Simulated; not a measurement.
# CrN2Li, HSE06: a self-consistent calculation at fixed positions

Program: an electronic-structure code (development build), plane waves with its own PAW datasets. The cell is a known structure type with other elements put in, at an estimated volume. It was generated, and needn't be a real material.

## Input

Lengths are in Å, energies in eV and positions fractional. Keys for the starting density, mixing and convergence are left out.

```yaml
crystal:
  lattice:
    - [1.429934, 2.476716, 0.0]
    - [-1.429934, 2.476716, 0.0]
    - [0.0, 0.0, 4.9816]
  atoms:
    - { symbol: Cr, position: [0.0, 0.0, 0.0] }
    - { symbol: "N", position: [0.3333, 0.3334, 0.2247] }
    - { symbol: "N", position: [0.6667, 0.6666, 0.7753] }
    - { symbol: Li, position: [0.0, 0.0, 0.5] }
kpoints:
  mp_grid: { grid: [5, 5, 2], shift: [0, 0, 0] }
magnetization:
  spin_polarized: false
scf:
  occupations: { method: fermi_dirac }
hamiltonian:
  pseudopotentials: { kind: paw }
  xc: hse06
basis:
  ecutwfc: 420
```

## Result

The hybrid ran on the mesh above. Its free energy and density were then corrected to a 7×7×4 mesh, by adding the change that a PBE run showed between the two meshes.

- Free energy: -4348.6519 eV per cell, -1087.1630 eV per atom (its zero depends on the PAW datasets)
- Valence electrons: 27
- k-points at the start of the run: 18
- Spin: not polarised

Electrons near each atom are the smooth valence density's integral over a sphere (radii in Å: Cr 1.40, N 1.02, Li 1.40). The spheres may overlap, only waves up to 11 Å⁻¹ are summed, and the values aren't ionic charges.

| Atom | Electrons |
|---|---|
| Cr 1 | 14.44 |
| N 2 | 4.85 |
| N 3 | 4.85 |
| Li 4 | 3.53 |

Long-wave Fourier components of the smooth valence density, as its integral over the cell times exp(-iG·r), in electrons:

| h k l | d, Å | Re | Im |
|---|---|---|---|
| 0 0 1 | 4.982 | 10.7 | 0.00 |
| 0 0 2 | 2.491 | 4.30 | 0.00 |
| 0 1 0 | 2.477 | 6.89 | 0.00 |
| 1 0 0 | 2.477 | 6.90 | 0.00 |
| 1 1 0 | 2.477 | 6.90 | 0.00 |
| 0 1 1 | 2.218 | 1.13 | 0.00 |
| 0 1 -1 | 2.218 | 9.39 | 0.00 |
| 1 1 1 | 2.218 | 9.40 | 0.00 |
| 1 1 -1 | 2.218 | 1.12 | 0.00 |
| 1 0 1 | 2.218 | 1.12 | 0.00 |
| 1 0 -1 | 2.218 | 9.40 | 0.00 |
| 0 1 2 | 1.756 | 7.55 | 0.00 |
| 0 1 -2 | 1.756 | 9.17 | 0.00 |
| 1 0 2 | 1.756 | 7.55 | 0.00 |

This state isn't known to be the ground state.
